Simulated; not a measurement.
# BiAlF4, a composed functional: a self-consistent calculation at fixed positions

Program: an electronic-structure code (development build), plane waves with its own PAW datasets. The cell is a crystal's, with a point defect. It was generated, and needn't be a real material.

## Input

Lengths are in Å, energies in eV and positions fractional. Keys for the starting density, mixing and convergence are left out.

```yaml
crystal:
  lattice:
    - [3.769396, 0.018877, 0.010024]
    - [0.018877, 3.74325, 0.023027]
    - [0.017637, 0.040518, 6.598465]
  atoms:
    - { symbol: Bi, position: [0.479701, 0.515311, 0.525611] }
    - { symbol: Al, position: [0.000623, 0.991086, 0.985757] }
    - { symbol: F, position: [0.521854, 0.006309, 0.995701] }
    - { symbol: F, position: [0.998244, 0.493462, 0.981994] }
    - { symbol: F, position: [0.975859, 0.008256, 0.287994] }
    - { symbol: F, position: [0.036443, 0.042349, 0.674571] }
kpoints:
  mp_grid: { grid: [3, 3, 2], shift: [0, 0, 0] }
magnetization:
  spin_polarized: false
scf:
  occupations: { method: fermi_dirac }
hamiltonian:
  pseudopotentials: { kind: paw }
  xc: { exchange: pbe, correlation: pbe, exx: { coeff: 0.336 } }
basis:
  ecutwfc: 420
```

## Result

The hybrid ran on the mesh above. Its free energy and density were then corrected to a 5×5×3 mesh, by adding the change that a PBE run showed between the two meshes.

- Free energy: -16171.3648 eV per cell, -2695.2275 eV per atom (its zero depends on the PAW datasets)
- Valence electrons: 46
- k-points at the start of the run: 10
- Spin: not polarised

Electrons near each atom are the smooth valence density's integral over a sphere (radii in Å: Bi 1.40, Al 1.40, F 0.96). The spheres may overlap, only waves up to 11 Å⁻¹ are summed, and the values aren't ionic charges.

| Atom | Electrons |
|---|---|
| Bi 1 | 12.47 |
| Al 2 | 3.14 |
| F 3 | 6.82 |
| F 4 | 6.82 |
| F 5 | 6.72 |
| F 6 | 6.72 |

Long-wave Fourier components of the smooth valence density, as its integral over the cell times exp(-iG·r), in electrons:

| h k l | d, Å | Re | Im |
|---|---|---|---|
| 0 0 1 | 6.598 | -1.99 | 2.52 |
| 1 0 0 | 3.769 | 3.28 | -0.73 |
| 0 1 0 | 3.743 | 3.16 | -1.44 |
| 0 0 2 | 3.299 | 11.4 | -3.08 |
| 1 0 1 | 3.280 | 6.87 | 0.94 |
| 0 1 1 | 3.273 | 5.77 | -2.96 |
| 1 0 -1 | 3.265 | 2.90 | 3.77 |
| 0 1 -1 | 3.239 | 4.13 | 1.99 |
| 1 1 0 | 2.669 | 6.21 | -1.04 |
| 1 -1 0 | 2.643 | 6.78 | 3.42 |
| 0 1 2 | 2.490 | -13.4 | 0.67 |
| 1 0 2 | 2.489 | -14.4 | 1.11 |
| 1 1 1 | 2.485 | -16.0 | 0.72 |
| 1 0 -2 | 2.476 | -11.7 | -1.26 |

This state isn't known to be the ground state.
